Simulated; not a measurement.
# S4As4Ni4, a composed functional: a self-consistent calculation at fixed positions

Program: an electronic-structure code (development build), plane waves with its own PAW datasets. The cell is strained, with displaced atoms. It was generated, and needn't be a real material.

## Input

Lengths are in Å, energies in eV and positions fractional. Keys for the starting density, mixing and convergence are left out.

```yaml
crystal:
  lattice:
    - [5.54633, 0.031745, 0.067949]
    - [0.031745, 5.516939, -0.00928]
    - [0.067949, -0.00928, 5.729282]
  atoms:
    - { symbol: S, position: [0.661615, 0.639185, 0.653991] }
    - { symbol: S, position: [0.841442, 0.360272, 0.140966] }
    - { symbol: S, position: [0.133764, 0.849683, 0.350035] }
    - { symbol: S, position: [0.359907, 0.146578, 0.860625] }
    - { symbol: As, position: [0.416265, 0.392474, 0.433127] }
    - { symbol: As, position: [0.099703, 0.599752, 0.892825] }
    - { symbol: As, position: [0.918926, 0.101884, 0.570822] }
    - { symbol: As, position: [0.569363, 0.925017, 0.070127] }
    - { symbol: Ni, position: [0.025901, 0.991551, 0.982804] }
    - { symbol: Ni, position: [0.477329, 0.998514, 0.490951] }
    - { symbol: Ni, position: [0.512446, 0.505843, 0.00887] }
    - { symbol: Ni, position: [0.0005, 0.482386, 0.490804] }
kpoints:
  mp_grid: { grid: [3, 3, 3], shift: [0.5, 0.0, 0.5] }
magnetization:
  spin_polarized: false
scf:
  occupations: { method: fermi_dirac }
  lower_state_search: "off"
hamiltonian:
  pseudopotentials: { kind: paw }
  xc: { exchange: { slater: 0.81, b88: 0.19 }, correlation: pbe }
basis:
  ecutwfc: 420
```

## Result

- Free energy: -45553.8658 eV per cell, -3796.1555 eV per atom (its zero depends on the PAW datasets)
- Energy extrapolated to zero smearing: -45553.7792 eV per cell
- Valence electrons: 156
- k-points at the start of the run: 14
- Spin: not polarised

Electrons near each atom are the smooth valence density's integral over a sphere (radii in Å: S 1.32, As 1.40, Ni 1.38). The spheres may overlap, only waves up to 11 Å⁻¹ are summed, and the values aren't ionic charges.

| Atom | Electrons |
|---|---|
| S 1 | 5.43 |
| S 2 | 5.45 |
| S 3 | 5.52 |
| S 4 | 5.70 |
| As 5 | 14.20 |
| As 6 | 14.12 |
| As 7 | 14.27 |
| As 8 | 14.31 |
| Ni 9 | 18.09 |
| Ni 10 | 18.04 |
| Ni 11 | 18.13 |
| Ni 12 | 18.25 |

Long-wave Fourier components of the smooth valence density, as the integral over the cell of the density times exp(-iG·r), in electrons:

| h k l | d, Å | Re | Im |
|---|---|---|---|
| 0 0 1 | 5.728 | -1.21 | 1.88 |
| 1 0 0 | 5.545 | -0.93 | -5.27 |
| 0 1 0 | 5.517 | 1.02 | -2.50 |
| 1 0 1 | 4.033 | -1.61 | 14.7 |
| 0 1 -1 | 3.981 | 3.69 | 19.2 |
| 0 1 1 | 3.966 | -0.28 | 18.7 |
| 1 0 -1 | 3.937 | -4.57 | -14.2 |
| 1 1 0 | 3.933 | 0.47 | 6.23 |
| 1 -1 0 | 3.888 | -2.59 | 5.85 |
| 1 1 1 | 3.265 | 26.9 | 1.76 |
| 1 -1 1 | 3.247 | 24.7 | -1.55 |
| 1 1 -1 | 3.221 | 30.1 | -1.94 |
| 1 -1 -1 | 3.188 | 26.6 | -4.71 |
| 0 0 2 | 2.864 | 70.9 | 6.14 |

This state isn't known to be the ground state. Spin polarisation was switched off, and a magnetic state may lie much lower.
